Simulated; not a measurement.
# Ni3Al, r2SCAN: a self-consistent calculation at fixed positions

Program: an electronic-structure code (development build), plane waves with its own PAW datasets. The cell is a known structure type with other elements put in, then strained and with its atoms displaced. It was generated, and needn't be a real material.

## Input

Lengths are in Å, energies in eV and positions fractional. Keys for the starting density, mixing and convergence are left out.

```yaml
crystal:
  lattice:
    - [3.465233, 0.012277, -0.00222]
    - [0.012277, 3.434033, -0.00816]
    - [-0.00222, -0.00816, 3.363832]
  atoms:
    - { symbol: Ni, position: [0.448106, 0.506749, 0.984194], spin: 2.0 }
    - { symbol: Ni, position: [0.034136, 0.462235, 0.510484], spin: 2.0 }
    - { symbol: Ni, position: [0.486854, 0.981868, 0.47222], spin: 2.0 }
    - { symbol: Al, position: [0.001962, 0.016695, 0.012805] }
kpoints:
  mp_grid: { grid: [5, 5, 5], shift: [0.0, 0.0, 0.0] }
magnetization:
  spin_polarized: true
scf:
  occupations: { method: cold, width: 0.0124 }
hamiltonian:
  pseudopotentials: { kind: paw }
  xc: r2scan
basis:
  ecutwfc: 500
```

## Result

- Free energy: -18076.9021 eV per cell, -4519.2255 eV per atom (its zero depends on the PAW datasets)
- Energy extrapolated to zero smearing: -18076.9021 eV per cell
- Valence electrons: 57
- k-points at the start of the run: 63
- Spin: collinear
- Total spin moment of the cell: about 0.8 μB

Electrons near each atom are the smooth valence density's integral over a sphere (radii in Å: Ni 1.38, Al 1.40). The spheres may overlap, only waves up to 11 Å⁻¹ are summed, and the values aren't ionic charges. The spin moments are the program's own, from other spheres that don't overlap.

| Atom | Electrons | Spin moment, μB |
|---|---|---|
| Ni 1 | 18.48 | 0.33 |
| Ni 2 | 18.50 | 0.30 |
| Ni 3 | 18.40 | 0.29 |
| Al 4 | 3.11 | -0.02 |

Long-wave Fourier components of the smooth valence density, as its integral over the cell times exp(-iG·r), in electrons:

| h k l | d, Å | Re | Im |
|---|---|---|---|
| 1 0 0 | 3.465 | -13.2 | -9.00 |
| 0 1 0 | 3.434 | -13.3 | -1.27 |
| 0 0 1 | 3.364 | -13.4 | -0.21 |
| 1 1 0 | 2.448 | -12.3 | 0.70 |
| 1 -1 0 | 2.430 | -11.6 | 10.1 |
| 1 0 -1 | 2.415 | -11.6 | -2.06 |
| 1 0 1 | 2.412 | -10.8 | 1.39 |
| 0 1 -1 | 2.409 | -12.4 | 6.05 |
| 0 1 1 | 2.397 | -11.6 | -2.08 |
| 1 1 -1 | 1.983 | 30.7 | 3.06 |
| 1 1 1 | 1.975 | 29.4 | 7.20 |
| 1 -1 1 | 1.972 | 28.2 | 1.02 |
| 1 -1 -1 | 1.968 | 29.4 | -3.27 |
| 2 0 0 | 1.733 | 24.5 | 3.24 |

This state isn't known to be the ground state.
